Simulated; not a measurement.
# Au2In4Yb2, PBE: a self-consistent calculation at fixed positions

Program: an electronic-structure code (development build), plane waves with its own PAW datasets. The cell matches entry 4027821 of the Crystallography Open Database, at 1.026 times its volume per atom.

## Input

Lengths are in Å, energies in eV and positions fractional. Keys for the starting density, mixing and convergence are left out.

```yaml
crystal:
  lattice:
    - [2.29893801, 5.42789401, 0.0]
    - [2.29893801, -5.42789401, 0.0]
    - [0.0, 0.0, -7.61639828]
  atoms:
    - { symbol: Au, position: [0.78901, 0.21099, 0.75] }
    - { symbol: Au, position: [0.21099, 0.78901, 0.25] }
    - { symbol: In, position: [0.36479, 0.63521, 0.94911] }
    - { symbol: In, position: [0.63521, 0.36479, 0.44911] }
    - { symbol: In, position: [0.63521, 0.36479, 0.05089] }
    - { symbol: In, position: [0.36479, 0.63521, 0.55089] }
    - { symbol: Yb, position: [0.07562, 0.92438, 0.75] }
    - { symbol: Yb, position: [0.92438, 0.07562, 0.25] }
kpoints:
  mp_grid: { grid: [4, 4, 3], shift: [0.5, 0.5, 0.5] }
magnetization:
  spin_polarized: true
scf:
  occupations: { method: fermi_dirac }
hamiltonian:
  pseudopotentials: { kind: paw }
  xc: pbe
basis:
  ecutwfc: 420
```

## Result

- Free energy: -76284.2433 eV per cell, -9535.5304 eV per atom (its zero depends on the PAW datasets)
- Energy extrapolated to zero smearing: -76284.1274 eV per cell
- Valence electrons: 138
- k-points at the start of the run: 12
- Spin: collinear, with every site's spin moment under 0.01 μB

Electrons near each atom are the smooth valence density's integral over a sphere (radii in Å: Au 1.40, In 1.40, Yb 1.40). The spheres may overlap, only waves up to 11 Å⁻¹ are summed, and the values aren't ionic charges.

| Atom | Electrons |
|---|---|
| Au 1 | 17.92 |
| Au 2 | 17.92 |
| In 3 | 11.51 |
| In 4 | 11.51 |
| In 5 | 11.51 |
| In 6 | 11.51 |
| Yb 7 | 21.99 |
| Yb 8 | 21.99 |

Long-wave Fourier components of the smooth valence density, as its integral over the cell times exp(-iG·r), in electrons:

| h k l | d, Å | Re | Im |
|---|---|---|---|
| 1 -1 0 | 5.428 | -9.93 | 0.00 |
| 1 -1 1 | 4.420 | 5.47 | 0.00 |
| 1 -1 -1 | 4.420 | -5.47 | 0.00 |
| 0 1 0 | 4.234 | 16.1 | 0.00 |
| 1 0 0 | 4.234 | 16.1 | 0.00 |
| 0 0 2 | 3.808 | -35.9 | 0.00 |
| 0 1 1 | 3.700 | 1.55 | 0.00 |
| 0 1 -1 | 3.700 | -1.55 | 0.00 |
| 1 0 1 | 3.700 | -1.55 | 0.00 |
| 1 0 -1 | 3.700 | 1.55 | 0.00 |
| 1 -1 2 | 3.118 | -1.36 | 0.00 |
| 1 -1 -2 | 3.118 | -1.36 | 0.00 |
| 2 -1 0 | 2.844 | 13.5 | 0.00 |
| 1 -2 0 | 2.844 | 13.5 | 0.00 |

This state isn't known to be the ground state.
